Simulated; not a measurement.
# Cr2F6Na2, PBE +U: a self-consistent calculation at fixed positions

Program: an electronic-structure code (development build), plane waves with its own PAW datasets. The cell is a known structure type with other elements put in, at an estimated volume. It was generated, and needn't be a real material.

## Input

Lengths are in Å, energies in eV and positions fractional. Keys for the starting density, mixing and convergence are left out.

```yaml
crystal:
  lattice:
    - [4.31488659, 0.0, 0.0]
    - [0.0, 4.31488659, 0.0]
    - [0.0, 0.0, 8.62977319]
  atoms:
    - { symbol: Cr, position: [0.0, 0.0, 0.0], spin: 4.0 }
    - { symbol: Cr, position: [0.0, 0.0, 0.5], spin: 4.0 }
    - { symbol: F, position: [0.5, 0.0, 0.0] }
    - { symbol: F, position: [0.5, 0.0, 0.5] }
    - { symbol: F, position: [0.0, 0.5, 0.0] }
    - { symbol: F, position: [0.0, 0.5, 0.5] }
    - { symbol: F, position: [0.0, 0.0, 0.25] }
    - { symbol: F, position: [0.0, 0.0, 0.75] }
    - { symbol: Na, position: [0.5, 0.5, 0.25] }
    - { symbol: Na, position: [0.5, 0.5, 0.75] }
kpoints:
  mp_grid: { grid: [4, 4, 2], shift: [0.5, 0.5, 0.5] }
magnetization:
  spin_polarized: true
scf:
  occupations: { method: fermi_dirac }
hamiltonian:
  pseudopotentials: { kind: paw }
  xc: pbe
  hubbard:
    projectors: all-electron-ortho-atomic
    sites: [{ species: Cr, l: d, u_eff: 2.73 }]
basis:
  ecutwfc: 420
```

## Result

- Free energy: -14582.8998 eV per cell, -1458.2900 eV per atom (its zero depends on the PAW datasets)
- Energy extrapolated to zero smearing: -14582.8803 eV per cell
- Valence electrons: 88
- k-points at the start of the run: 16 (the crystal's symmetry wasn't imposed)
- Spin: collinear
- Total spin moment of the cell: about 8.0 μB

Electrons near each atom are the smooth valence density's integral over a sphere (radii in Å: Cr 1.40, F 0.96, Na 1.40). The spheres may overlap, only waves up to 11 Å⁻¹ are summed, and the values aren't ionic charges. The spin moments are the program's own, from other spheres that don't overlap.

| Atom | Electrons | Spin moment, μB |
|---|---|---|
| Cr 1 | 12.98 | 3.34 |
| Cr 2 | 12.97 | 3.29 |
| F 3 | 6.69 | 0.01 |
| F 4 | 6.69 | 0.02 |
| F 5 | 6.69 | 0.01 |
| F 6 | 6.69 | 0.02 |
| F 7 | 6.69 | 0.01 |
| F 8 | 6.69 | 0.01 |
| Na 9 | 8.04 | 0.00 |
| Na 10 | 8.04 | 0.00 |

Long-wave Fourier components of the smooth valence density, as its integral over the cell times exp(-iG·r), in electrons:

| h k l | d, Å | Re | Im |
|---|---|---|---|
| 0 0 1 | 8.630 | -0.03 | 0.00 |
| 0 0 2 | 4.315 | 20.0 | 0.00 |
| 0 1 0 | 4.315 | 20.0 | 0.00 |
| 1 0 0 | 4.315 | 20.0 | 0.00 |
| 0 1 1 | 3.859 | 0.03 | 0.00 |
| 0 1 -1 | 3.859 | 0.03 | 0.00 |
| 1 0 1 | 3.859 | 0.03 | 0.00 |
| 1 0 -1 | 3.859 | 0.03 | 0.00 |
| 0 1 2 | 3.051 | 21.0 | 0.00 |
| 0 1 -2 | 3.051 | 21.0 | 0.00 |
| 1 0 2 | 3.051 | 21.0 | 0.00 |
| 1 0 -2 | 3.051 | 21.0 | 0.00 |
| 1 1 0 | 3.051 | 21.0 | 0.00 |
| 1 -1 0 | 3.051 | 21.0 | 0.00 |

This state isn't known to be the ground state.
